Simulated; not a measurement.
# Cs2O2Ni, PBE +U with spin-orbit coupling: a self-consistent calculation at fixed positions

Program: an electronic-structure code (development build), plane waves with its own PAW datasets. The cell is a known structure type with other elements put in, then strained and with its atoms displaced. It was generated, and needn't be a real material.

## Input

Lengths are in Å, energies in eV and positions fractional. Keys for the starting density, mixing and convergence are left out.

```yaml
crystal:
  lattice:
    - [-0.01586, 4.167657, 0.024449]
    - [4.169445, -0.01586, -0.001103]
    - [2.078532, 2.037323, -6.508979]
  atoms:
    - { symbol: Cs, position: [0.353797, 0.34469, 0.323149] }
    - { symbol: Cs, position: [0.659248, 0.658077, 0.718979] }
    - { symbol: O, position: [0.154685, 0.119741, 0.72061] }
    - { symbol: O, position: [0.88935, 0.904214, 0.254604] }
    - { symbol: Ni, position: [0.992456, 0.072901, 0.973113], spin: 2, spin_axis: [0.29152, 0.28574, -0.91289] }
kpoints:
  mp_grid: { grid: [5, 5, 3], shift: [0.0, 0.5, 0.0] }
magnetization:
  noncollinear: true
  spin_orbit: true
scf:
  occupations: { method: fermi_dirac }
hamiltonian:
  pseudopotentials: { kind: paw_fr }
  xc: pbe
  hubbard:
    projectors: all-electron-ortho-atomic
    sites: [{ species: Ni, l: d, u_eff: 5.5 }]
basis:
  ecutwfc: 420
```

## Result

- Free energy: -18322.6461 eV per cell, -3664.5292 eV per atom (its zero depends on the PAW datasets)
- Energy extrapolated to zero smearing: -18322.6461 eV per cell
- Valence electrons: 48
- k-points at the start of the run: 75
- Spin: spinor wavefunctions
- Total spin moment of the cell: about (1.6, 1.1, -0.3) μB

Electrons near each atom are the smooth valence density's integral over a sphere (radii in Å: Cs 1.40, O 0.95, Ni 1.38). The spheres may overlap, only waves up to 11 Å⁻¹ are summed, and the values aren't ionic charges. The spin moments are the program's own, under a smooth weight round each atom that overlaps its neighbours', so an atom can show some of a neighbour's spin and they needn't add up to the total.

| Atom | Electrons | Spin moment (x, y, z), μB |
|---|---|---|
| Cs 1 | 6.76 | 0.01, 0.00, 0.00 |
| Cs 2 | 6.75 | 0.00, 0.00, 0.00 |
| O 3 | 5.70 | 0.35, 0.23, -0.07 |
| O 4 | 5.55 | 0.30, 0.20, -0.06 |
| Ni 5 | 18.21 | 1.15, 0.75, -0.23 |

Eigenvalues of the Hubbard occupation matrices (spin and orbital together):

- Ni 5 3d: 0.31 0.32 0.89 0.91 0.99 0.99 1.00 1.00 1.00 1.00

Long-wave Fourier components of the smooth valence density, as its integral over the cell times exp(-iG·r), in electrons:

| h k l | d, Å | Re | Im |
|---|---|---|---|
| 0 0 1 | 6.520 | 10.8 | 3.22 |
| 1 0 0 | 3.983 | 16.6 | -0.05 |
| 0 1 1 | 3.972 | 14.4 | -3.45 |
| 0 1 0 | 3.971 | 16.4 | -7.21 |
| 1 0 1 | 3.956 | 16.2 | 3.76 |
| 0 0 2 | 3.260 | -1.54 | 4.67 |
| 1 0 -1 | 3.026 | 12.1 | 0.46 |
| 0 1 2 | 3.010 | 10.8 | -3.80 |
| 0 1 -1 | 3.008 | 10.3 | -6.23 |
| 1 0 2 | 2.991 | 10.5 | 3.24 |
| 1 -1 0 | 2.959 | 26.4 | 5.70 |
| 1 1 1 | 2.936 | 27.3 | -5.41 |
| 1 -1 -1 | 2.703 | 8.47 | 4.35 |
| 1 -1 1 | 2.686 | 8.74 | 8.22 |

This state isn't known to be the ground state.
